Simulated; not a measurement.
# V2C, r2SCAN: a self-consistent calculation at fixed positions

Program: an electronic-structure code (development build), plane waves with its own PAW datasets. The cell is a known structure type with other elements put in, at an estimated volume. It was generated, and needn't be a real material.

## Input

Lengths are in Å, energies in eV and positions fractional. Keys for the starting density, mixing and convergence are left out.

```yaml
crystal:
  lattice:
    - [0.0, 2.440284, 2.440284]
    - [2.440284, 0.0, 2.440284]
    - [2.440284, 2.440284, 0.0]
  atoms:
    - { symbol: V, position: [0.25, 0.25, 0.25] }
    - { symbol: V, position: [0.75, 0.75, 0.75] }
    - { symbol: C, position: [0.0, 0.0, 0.0] }
kpoints:
  mp_grid: { grid: [6, 6, 6], shift: [0.0, 0.0, 0.0] }
magnetization:
  spin_polarized: false
scf:
  occupations: { method: cold, width: 0.0405 }
  lower_state_search: "off"
hamiltonian:
  pseudopotentials: { kind: paw }
  xc: r2scan
basis:
  ecutwfc: 500
```

## Result

- Free energy: -6086.2510 eV per cell, -2028.7503 eV per atom (its zero depends on the PAW datasets)
- Energy extrapolated to zero smearing: -6086.2500 eV per cell
- Valence electrons: 30
- k-points at the start of the run: 16
- Spin: not polarised

Electrons near each atom are the smooth valence density's integral over a sphere (radii in Å: V 1.40, C 1.06). The spheres may overlap, only waves up to 11 Å⁻¹ are summed, and the values aren't ionic charges.

| Atom | Electrons |
|---|---|
| V 1 | 13.25 |
| V 2 | 13.25 |
| C 3 | 4.18 |

Long-wave Fourier components of the smooth valence density, as the integral over the cell of the density times exp(-iG·r), in electrons:

| h k l | d, Å | Re | Im |
|---|---|---|---|
| 0 1 0 | 2.818 | 2.27 | 0.00 |
| 1 0 0 | 2.818 | 2.27 | 0.00 |
| 0 0 1 | 2.818 | 2.27 | 0.00 |
| 1 1 1 | 2.818 | 2.27 | 0.00 |
| 0 1 1 | 2.440 | -12.3 | 0.00 |
| 1 0 1 | 2.440 | -12.3 | 0.00 |
| 1 1 0 | 2.440 | -12.3 | 0.00 |
| 1 -1 0 | 1.726 | 10.1 | 0.00 |
| 1 2 1 | 1.726 | 10.1 | 0.00 |
| 2 1 1 | 1.726 | 10.1 | 0.00 |
| 0 1 -1 | 1.726 | 10.1 | 0.00 |
| 1 0 -1 | 1.726 | 10.1 | 0.00 |
| 1 1 2 | 1.726 | 10.1 | 0.00 |
| 0 2 1 | 1.472 | 0.33 | 0.00 |

This state isn't known to be the ground state.
